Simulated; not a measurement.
# Fe2, r2SCAN: a self-consistent calculation at fixed positions

Program: an electronic-structure code (development build), plane waves with its own PAW datasets. The cell is a known structure type with other elements put in, then strained and with its atoms displaced. It was generated, and needn't be a real material.

## Input

Lengths are in Å, energies in eV and positions fractional. Keys for the starting density, mixing and convergence are left out.

```yaml
crystal:
  lattice:
    - [2.874527, -0.023367, 0.014107]
    - [-1.457499, 2.519636, -0.008192]
    - [0.022903, -0.002135, 4.703605]
  atoms:
    - { symbol: Fe, position: [0.163372, 0.612195, 0.240621] }
    - { symbol: Fe, position: [0.720136, 0.36698, 0.713404] }
kpoints:
  mp_grid: { grid: [7, 7, 4], shift: [0.5, 0.0, 0.5] }
magnetization:
  spin_polarized: false
scf:
  occupations: { method: fermi_dirac }
  lower_state_search: "off"
hamiltonian:
  pseudopotentials: { kind: paw }
  xc: r2scan
basis:
  ecutwfc: 500
```

## Result

- Free energy: -8966.8340 eV per cell, -4483.4170 eV per atom (its zero depends on the PAW datasets)
- Energy extrapolated to zero smearing: -8966.7114 eV per cell
- Valence electrons: 32
- k-points at the start of the run: 98
- Spin: not polarised

Electrons near each atom are the smooth valence density's integral over a sphere (radii in Å: Fe 1.40). The spheres may overlap, only waves up to 11 Å⁻¹ are summed, and the values aren't ionic charges.

| Atom | Electrons |
|---|---|
| Fe 1 | 15.18 |
| Fe 2 | 15.18 |

Long-wave Fourier components of the smooth valence density, as its integral over the cell times exp(-iG·r), in electrons:

| h k l | d, Å | Re | Im |
|---|---|---|---|
| 0 0 1 | 4.703 | -2.34 | -0.34 |
| 1 -1 0 | 2.511 | -15.7 | -4.87 |
| 0 1 0 | 2.508 | -14.5 | -0.95 |
| 1 0 0 | 2.477 | 3.38 | 1.30 |
| 0 0 2 | 2.352 | -18.2 | -5.40 |
| 1 -1 1 | 2.224 | 10.8 | 5.15 |
| 0 1 -1 | 2.214 | -11.5 | 0.91 |
| 0 1 1 | 2.212 | 13.5 | 2.88 |
| 1 -1 -1 | 2.207 | -9.19 | -1.45 |
| 1 0 1 | 2.199 | -15.8 | -8.86 |
| 1 0 -1 | 2.184 | 17.0 | 3.84 |
| 1 -1 2 | 1.724 | 8.35 | 5.58 |
| 0 1 -2 | 1.716 | 11.5 | -2.61 |
| 0 1 2 | 1.715 | 7.85 | 2.90 |

This state isn't known to be the ground state.
